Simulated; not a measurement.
# Sn2Sb2N8, r2SCAN: a self-consistent calculation at fixed positions

Program: an electronic-structure code (development build), plane waves with its own PAW datasets. The cell is a known structure type with other elements put in, then strained and with its atoms displaced. It was generated, and needn't be a real material.

## Input

Lengths are in Å, energies in eV and positions fractional. Keys for the starting density, mixing and convergence are left out.

```yaml
crystal:
  lattice:
    - [5.360675, -0.16793, 0.002699]
    - [-0.242578, 7.187176, 0.086997]
    - [-0.364471, 0.078054, 5.264167]
  atoms:
    - { symbol: Sn, position: [0.713285, 0.257592, 0.117514] }
    - { symbol: Sn, position: [0.27999, 0.752443, 0.878113] }
    - { symbol: Sb, position: [0.201611, 0.23841, 0.710624] }
    - { symbol: Sb, position: [0.81229, 0.748036, 0.321407] }
    - { symbol: "N", position: [0.841245, 0.250392, 0.795405] }
    - { symbol: "N", position: [0.153731, 0.750933, 0.162495] }
    - { symbol: "N", position: [0.346314, 0.245843, 0.027856] }
    - { symbol: "N", position: [0.631594, 0.751652, 0.948192] }
    - { symbol: "N", position: [0.791837, 0.069506, 0.269117] }
    - { symbol: "N", position: [0.227485, 0.558249, 0.742853] }
    - { symbol: "N", position: [0.188627, 0.941018, 0.690974] }
    - { symbol: "N", position: [0.812505, 0.44579, 0.278961] }
kpoints:
  mp_grid: { grid: [4, 3, 4], shift: [0.0, 0.0, 0.0] }
magnetization:
  spin_polarized: false
scf:
  occupations: { method: tetrahedron }
  lower_state_search: "off"
hamiltonian:
  pseudopotentials: { kind: paw }
  xc: r2scan
basis:
  ecutwfc: 500
```

## Result

- Free energy: -28117.1746 eV per cell, -2343.0979 eV per atom (its zero depends on the PAW datasets)
- Valence electrons: 98
- k-points at the start of the run: 26
- Spin: not polarised

Electrons near each atom are the smooth valence density's integral over a sphere (radii in Å: Sn 1.40, Sb 1.40, N 1.02). The spheres may overlap, only waves up to 11 Å⁻¹ are summed, and the values aren't ionic charges.

| Atom | Electrons |
|---|---|
| Sn 1 | 14.54 |
| Sn 2 | 15.01 |
| Sb 3 | 13.58 |
| Sb 4 | 13.02 |
| N 5 | 4.80 |
| N 6 | 5.03 |
| N 7 | 4.97 |
| N 8 | 4.72 |
| N 9 | 5.06 |
| N 10 | 5.12 |
| N 11 | 4.93 |
| N 12 | 5.02 |

Long-wave Fourier components of the smooth valence density, as its integral over the cell times exp(-iG·r), in electrons:

| h k l | d, Å | Re | Im |
|---|---|---|---|
| 0 1 0 | 7.174 | 0.42 | -0.14 |
| 1 0 0 | 5.340 | 8.23 | -0.92 |
| 0 0 1 | 5.263 | 17.2 | 1.93 |
| 1 -1 0 | 4.419 | -5.19 | -2.12 |
| 0 1 1 | 4.295 | 4.80 | -0.47 |
| 0 1 -1 | 4.194 | -7.18 | -2.70 |
| 1 1 0 | 4.160 | 6.20 | -0.50 |
| 1 0 -1 | 3.881 | -47.8 | -1.28 |
| 1 0 1 | 3.628 | 27.9 | -3.66 |
| 0 2 0 | 3.587 | -42.0 | -1.09 |
| 1 -1 -1 | 3.509 | -3.00 | -0.83 |
| 1 1 -1 | 3.325 | 2.34 | 0.05 |
| 1 -1 1 | 3.272 | -26.2 | 3.33 |
| 1 1 1 | 3.205 | 25.0 | 1.15 |

This state isn't known to be the ground state.
